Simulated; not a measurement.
# Bi2V2O8, a composed functional: a self-consistent calculation at fixed positions

Program: an electronic-structure code (development build), plane waves with its own PAW datasets. The cell is a known structure type with other elements put in, at an estimated volume. It was generated, and needn't be a real material.

## Input

Lengths are in Å, energies in eV and positions fractional. Keys for the starting density, mixing and convergence are left out.

```yaml
crystal:
  lattice:
    - [3.888484, 0.0, 0.0]
    - [1.944242, -7.46199, 0.0]
    - [0.0, 0.0, -5.583042]
  atoms:
    - { symbol: Bi, position: [0.3183, 0.3634, 0.75] }
    - { symbol: Bi, position: [0.6817, 0.6366, 0.25] }
    - { symbol: V, position: [0.0819, 0.8362, 0.75] }
    - { symbol: V, position: [0.9181, 0.1638, 0.25] }
    - { symbol: O, position: [0.0, 0.0, 0.0] }
    - { symbol: O, position: [0.0, 0.0, 0.5] }
    - { symbol: O, position: [0.6105, 0.779, 0.75] }
    - { symbol: O, position: [0.3895, 0.221, 0.25] }
    - { symbol: O, position: [0.1763, 0.6474, 0.513] }
    - { symbol: O, position: [0.8237, 0.3526, 0.013] }
    - { symbol: O, position: [0.8237, 0.3526, 0.487] }
    - { symbol: O, position: [0.1763, 0.6474, 0.987] }
kpoints:
  mp_grid: { grid: [5, 3, 3], shift: [0.5, 0.0, 0.0] }
magnetization:
  spin_polarized: false
scf:
  occupations: { method: methfessel_paxton, width: 0.0774 }
  lower_state_search: "off"
hamiltonian:
  pseudopotentials: { kind: paw }
  xc: { exchange: rpw86, correlation: none }
basis:
  ecutwfc: 420
```

## Result

- Free energy: -35026.3330 eV per cell, -2918.8611 eV per atom (its zero depends on the PAW datasets)
- Energy extrapolated to zero smearing: -35026.3330 eV per cell
- Valence electrons: 104
- k-points at the start of the run: 16
- Spin: not polarised

Electrons near each atom are the smooth valence density's integral over a sphere (radii in Å: Bi 1.40, V 1.40, O 0.95). The spheres may overlap, only waves up to 11 Å⁻¹ are summed, and the values aren't ionic charges.

| Atom | Electrons |
|---|---|
| Bi 1 | 12.45 |
| Bi 2 | 12.45 |
| V 3 | 13.25 |
| V 4 | 13.25 |
| O 5 | 5.67 |
| O 6 | 5.67 |
| O 7 | 5.60 |
| O 8 | 5.60 |
| O 9 | 5.67 |
| O 10 | 5.67 |
| O 11 | 5.67 |
| O 12 | 5.67 |

Long-wave Fourier components of the smooth valence density, as its integral over the cell times exp(-iG·r), in electrons:

| h k l | d, Å | Re | Im |
|---|---|---|---|
| 0 1 0 | 7.462 | -5.24 | 0.00 |
| 0 1 1 | 4.470 | -13.1 | 0.00 |
| 0 1 -1 | 4.470 | 13.1 | 0.00 |
| 1 0 0 | 3.763 | 19.5 | 0.00 |
| 1 1 0 | 3.763 | 19.5 | 0.00 |
| 0 2 0 | 3.731 | -16.4 | 0.00 |
| 1 0 1 | 3.120 | 18.3 | 0.00 |
| 1 0 -1 | 3.120 | -18.3 | 0.00 |
| 1 1 1 | 3.120 | -18.3 | 0.00 |
| 1 1 -1 | 3.120 | 18.3 | 0.00 |
| 0 2 1 | 3.102 | -32.4 | 0.00 |
| 0 2 -1 | 3.102 | 32.4 | 0.00 |
| 1 2 0 | 3.064 | 11.2 | 0.00 |
| 1 -1 0 | 3.064 | 11.2 | 0.00 |

This state isn't known to be the ground state.
